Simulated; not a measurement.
# Ge6Al14Ag4, r2SCAN: a self-consistent calculation at fixed positions

Program: an electronic-structure code (development build), plane waves with its own PAW datasets. The cell is a crystal's, with a point defect. It was generated, and needn't be a real material.

## Input

Lengths are in Å, energies in eV and positions fractional. Keys for the starting density, mixing and convergence are left out.

```yaml
crystal:
  lattice:
    - [8.14236, 4.729438, 0.073043]
    - [-2.686837, 4.682183, 0.041637]
    - [2.739096, 1.66737, 8.773815]
  atoms:
    - { symbol: Ge, position: [0.359589, 0.551911, 0.432533] }
    - { symbol: Ge, position: [0.819419, 0.037692, 0.416962] }
    - { symbol: Ge, position: [0.128618, 0.021299, 0.568026] }
    - { symbol: Ge, position: [0.659897, 0.504336, 0.563437] }
    - { symbol: Al, position: [0.154198, 0.757979, 0.263811] }
    - { symbol: Al, position: [0.673828, 0.222678, 0.253964] }
    - { symbol: Al, position: [0.404534, 0.020697, 0.267241] }
    - { symbol: Al, position: [0.947451, 0.489058, 0.24587] }
    - { symbol: Ag, position: [0.164421, 0.247225, 0.259835] }
    - { symbol: Al, position: [0.693959, 0.745032, 0.247571] }
    - { symbol: Al, position: [0.091576, 0.48358, 0.75587] }
    - { symbol: Al, position: [0.588301, 0.979685, 0.722462] }
    - { symbol: Al, position: [0.339474, 0.784918, 0.748153] }
    - { symbol: Al, position: [0.827717, 0.217923, 0.757305] }
    - { symbol: Al, position: [0.339898, 0.194584, 0.760424] }
    - { symbol: Al, position: [0.826783, 0.733125, 0.749947] }
    - { symbol: Al, position: [0.000605, 0.472042, 0.482878] }
    - { symbol: Al, position: [0.527028, 0.016655, 0.495506] }
    - { symbol: Ge, position: [0.993807, 0.032328, 0.008691] }
    - { symbol: Ge, position: [0.500317, 0.517976, 0.996086] }
    - { symbol: Al, position: [0.149552, 0.510224, 0.006365] }
    - { symbol: Ag, position: [0.660231, 0.003205, 0.981738] }
    - { symbol: Ag, position: [0.318171, 0.003416, 0.98611] }
    - { symbol: Ag, position: [0.846374, 0.514702, 0.994566] }
kpoints:
  mp_grid: { grid: [2, 4, 2], shift: [0.5, 0.0, 0.0] }
magnetization:
  spin_polarized: false
scf:
  occupations: { method: fermi_dirac, width: 0.0555 }
  lower_state_search: "off"
hamiltonian:
  pseudopotentials: { kind: paw }
  xc: r2scan
basis:
  ecutwfc: 500
```

## Result

- Free energy: -63787.7174 eV per cell, -2657.8216 eV per atom (its zero depends on the PAW datasets)
- Energy extrapolated to zero smearing: -63787.6584 eV per cell
- Valence electrons: 202
- k-points at the start of the run: 8
- Spin: not polarised

Electrons near each atom are the smooth valence density's integral over a sphere (radii in Å: Ge 1.40, Al 1.40, Ag 1.40). The spheres may overlap, only waves up to 11 Å⁻¹ are summed, and the values aren't ionic charges.

| Atom | Electrons |
|---|---|
| Ge 1 | 12.56 |
| Ge 2 | 12.84 |
| Ge 3 | 12.61 |
| Ge 4 | 12.62 |
| Al 5 | 2.16 |
| Al 6 | 2.21 |
| Al 7 | 1.97 |
| Al 8 | 2.42 |
| Ag 9 | 18.37 |
| Al 10 | 2.08 |
| Al 11 | 2.06 |
| Al 12 | 2.31 |
| Al 13 | 2.33 |
| Al 14 | 2.15 |
| Al 15 | 2.46 |
| Al 16 | 2.12 |
| Al 17 | 2.20 |
| Al 18 | 2.36 |
| Ge 19 | 12.57 |
| Ge 20 | 12.47 |
| Al 21 | 2.15 |
| Ag 22 | 18.23 |
| Ag 23 | 18.33 |
| Ag 24 | 18.24 |

Long-wave Fourier components of the smooth valence density, as its integral over the cell times exp(-iG·r), in electrons:

| h k l | d, Å | Re | Im |
|---|---|---|---|
| 1 0 0 | 8.819 | 2.42 | 2.55 |
| 0 0 1 | 8.748 | 28.3 | -13.5 |
| 1 0 1 | 7.706 | -17.2 | -0.17 |
| 0 1 0 | 5.398 | 16.7 | -15.8 |
| 1 0 -1 | 5.345 | 8.01 | 19.1 |
| 2 0 1 | 4.646 | 11.8 | 22.5 |
| 0 1 1 | 4.625 | -0.20 | 2.68 |
| 1 0 2 | 4.615 | -14.9 | 18.5 |
| 1 -1 0 | 4.605 | 25.5 | 2.78 |
| 1 1 0 | 4.603 | 6.09 | -26.4 |
| 0 1 -1 | 4.563 | 27.9 | -0.54 |
| 1 1 1 | 4.449 | -19.9 | -2.82 |
| 2 0 0 | 4.410 | -21.7 | -3.07 |
| 1 -1 1 | 4.394 | 3.59 | -25.7 |

This state isn't known to be the ground state.
